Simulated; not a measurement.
# Ag7BIn4La4, BLYP: a self-consistent calculation at fixed positions

Program: an electronic-structure code (development build), plane waves with its own PAW datasets. The cell is a crystal's, with a point defect. It was generated, and needn't be a real material.

## Input

Lengths are in Å, energies in eV and positions fractional. Keys for the starting density, mixing and convergence are left out.

```yaml
crystal:
  lattice:
    - [-3.570273, 0.045296, 3.464993]
    - [3.712707, -7.243469, 3.516835]
    - [3.579074, 7.200429, 3.564387]
  atoms:
    - { symbol: Ag, position: [0.974239, 0.108629, 0.369694] }
    - { symbol: Ag, position: [0.018807, 0.633223, 0.874541] }
    - { symbol: B, position: [0.529703, 0.145, 0.898392] }
    - { symbol: Ag, position: [0.497824, 0.611443, 0.371801] }
    - { symbol: Ag, position: [0.022184, 0.392319, 0.136086] }
    - { symbol: Ag, position: [0.012601, 0.881844, 0.611129] }
    - { symbol: Ag, position: [0.460224, 0.36741, 0.605282] }
    - { symbol: Ag, position: [0.515272, 0.881989, 0.13537] }
    - { symbol: In, position: [0.982546, 0.011185, 0.032017] }
    - { symbol: In, position: [0.977795, 0.51175, 0.528506] }
    - { symbol: In, position: [0.529552, 0.004761, 0.486504] }
    - { symbol: In, position: [0.492197, 0.501724, 0.022921] }
    - { symbol: La, position: [0.024261, 0.22484, 0.723471] }
    - { symbol: La, position: [0.073001, 0.740449, 0.205034] }
    - { symbol: La, position: [0.52426, 0.214753, 0.229403] }
    - { symbol: La, position: [0.498266, 0.74355, 0.727138] }
kpoints:
  mp_grid: { grid: [4, 2, 2], shift: [0.0, 0.0, 0.5] }
magnetization:
  spin_polarized: false
scf:
  occupations: { method: fermi_dirac, width: 0.1304 }
  lower_state_search: "off"
hamiltonian:
  pseudopotentials: { kind: paw }
  xc: blyp
basis:
  ecutwfc: 420
```

## Result

- Free energy: -100927.9213 eV per cell, -6307.9951 eV per atom (its zero depends on the PAW datasets)
- Energy extrapolated to zero smearing: -100927.7215 eV per cell
- Valence electrons: 232
- k-points at the start of the run: 8
- Spin: not polarised

Electrons near each atom are the smooth valence density's integral over a sphere (radii in Å: Ag 1.40, B 1.15, In 1.40, La 1.40). The spheres may overlap, only waves up to 11 Å⁻¹ are summed, and the values aren't ionic charges.

| Atom | Electrons |
|---|---|
| Ag 1 | 18.26 |
| Ag 2 | 18.19 |
| B 3 | 2.22 |
| Ag 4 | 18.13 |
| Ag 5 | 18.12 |
| Ag 6 | 18.15 |
| Ag 7 | 18.15 |
| Ag 8 | 18.31 |
| In 9 | 11.53 |
| In 10 | 11.51 |
| In 11 | 11.55 |
| In 12 | 11.51 |
| La 13 | 8.27 |
| La 14 | 8.41 |
| La 15 | 8.36 |
| La 16 | 8.26 |

Long-wave Fourier components of the smooth valence density, as its integral over the cell times exp(-iG·r), in electrons:

| h k l | d, Å | Re | Im |
|---|---|---|---|
| 0 1 0 | 8.341 | -7.12 | 11.3 |
| 0 0 1 | 8.278 | -13.3 | -18.9 |
| 0 1 -1 | 7.221 | -0.91 | 19.5 |
| 0 1 1 | 5.080 | -14.9 | -0.57 |
| 1 0 0 | 4.973 | 13.3 | -4.45 |
| 0 2 -1 | 4.364 | 4.47 | 16.9 |
| 1 -1 0 | 4.337 | 7.92 | 15.7 |
| 0 1 -2 | 4.337 | 6.55 | 4.92 |
| 1 0 -1 | 4.289 | 5.27 | -15.1 |
| 1 0 1 | 4.237 | 14.5 | 10.9 |
| 1 1 0 | 4.208 | 11.8 | 4.65 |
| 0 2 0 | 4.171 | 22.2 | 3.85 |
| 0 0 2 | 4.139 | 14.5 | -29.2 |
| 1 -1 1 | 4.130 | 10.7 | 14.1 |

This state isn't known to be the ground state.
